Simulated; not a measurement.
# Sr2Cl4O8, PBE: a self-consistent calculation at fixed positions

Program: an electronic-structure code (development build), plane waves with its own PAW datasets. The cell is a slab in vacuum. It was generated, and needn't be a real material.

## Input

Lengths are in Å, energies in eV and positions fractional. Keys for the starting density, mixing and convergence are left out.

```yaml
crystal:
  lattice:
    - [6.899116, 0.0, 0.0]
    - [-2.411632, 7.974721, 0.0]
    - [0.0, 0.0, 11.617914]
  atoms:
    - { symbol: Sr, position: [0.533781, 0.664826, 0.068688] }
    - { symbol: Sr, position: [0.544688, 0.16702, 0.067259] }
    - { symbol: Cl, position: [0.954246, 0.51175, 0.174407] }
    - { symbol: Cl, position: [0.343551, 0.359453, 0.309277] }
    - { symbol: Cl, position: [0.346891, 0.858396, 0.290688] }
    - { symbol: Cl, position: [0.95128, 0.009408, 0.179931] }
    - { symbol: O, position: [0.842222, 0.632016, 0.195589] }
    - { symbol: O, position: [0.307622, 0.854657, 0.030293] }
    - { symbol: O, position: [0.390899, 0.373213, 0.1719] }
    - { symbol: O, position: [0.831204, 0.331848, 0.200134] }
    - { symbol: O, position: [0.455031, 0.73319, 0.263443] }
    - { symbol: O, position: [0.77689, 0.969374, 0.098932] }
    - { symbol: O, position: [0.898123, 0.991461, 0.313008] }
    - { symbol: O, position: [0.439349, 0.031897, 0.271812] }
kpoints:
  mp_grid: { grid: [3, 3, 1], shift: [0.0, 0.5, 0.0] }
magnetization:
  spin_polarized: false
scf:
  occupations: { method: fermi_dirac }
  lower_state_search: "off"
hamiltonian:
  pseudopotentials: { kind: paw }
  xc: pbe
basis:
  ecutwfc: 420
```

## Result

- Free energy: -15931.3810 eV per cell, -1137.9558 eV per atom (its zero depends on the PAW datasets)
- Energy extrapolated to zero smearing: -15931.1634 eV per cell
- Valence electrons: 96
- k-points at the start of the run: 5
- Spin: not polarised

Electrons near each atom are the smooth valence density's integral over a sphere (radii in Å: Sr 1.40, Cl 1.28, O 0.95). The spheres may overlap, only waves up to 11 Å⁻¹ are summed, and the values aren't ionic charges.

| Atom | Electrons |
|---|---|
| Sr 1 | 8.02 |
| Sr 2 | 7.98 |
| Cl 3 | 8.01 |
| Cl 4 | 6.54 |
| Cl 5 | 8.31 |
| Cl 6 | 7.60 |
| O 7 | 5.92 |
| O 8 | 5.40 |
| O 9 | 5.71 |
| O 10 | 5.81 |
| O 11 | 5.87 |
| O 12 | 5.90 |
| O 13 | 5.62 |
| O 14 | 5.96 |

Long-wave Fourier components of the smooth valence density, as its integral over the cell times exp(-iG·r), in electrons:

| h k l | d, Å | Re | Im |
|---|---|---|---|
| 0 0 1 | 11.618 | 31.9 | -70.6 |
| 0 1 0 | 7.975 | 9.33 | 5.93 |
| 1 0 0 | 6.604 | -16.6 | 3.28 |
| 0 1 1 | 6.575 | 3.46 | -0.39 |
| 0 1 -1 | 6.575 | -0.37 | 7.88 |
| 1 -1 0 | 6.013 | -3.41 | 3.56 |
| 0 0 2 | 5.809 | -25.6 | -26.4 |
| 1 0 1 | 5.741 | -5.23 | 14.2 |
| 1 0 -1 | 5.741 | -11.8 | -0.15 |
| 1 -1 1 | 5.340 | -2.15 | -0.52 |
| 1 -1 -1 | 5.340 | -7.49 | -0.77 |
| 0 1 2 | 4.695 | 2.49 | 8.09 |
| 0 1 -2 | 4.695 | 4.10 | -3.06 |
| 1 1 0 | 4.488 | 2.09 | -1.47 |

This state isn't known to be the ground state.
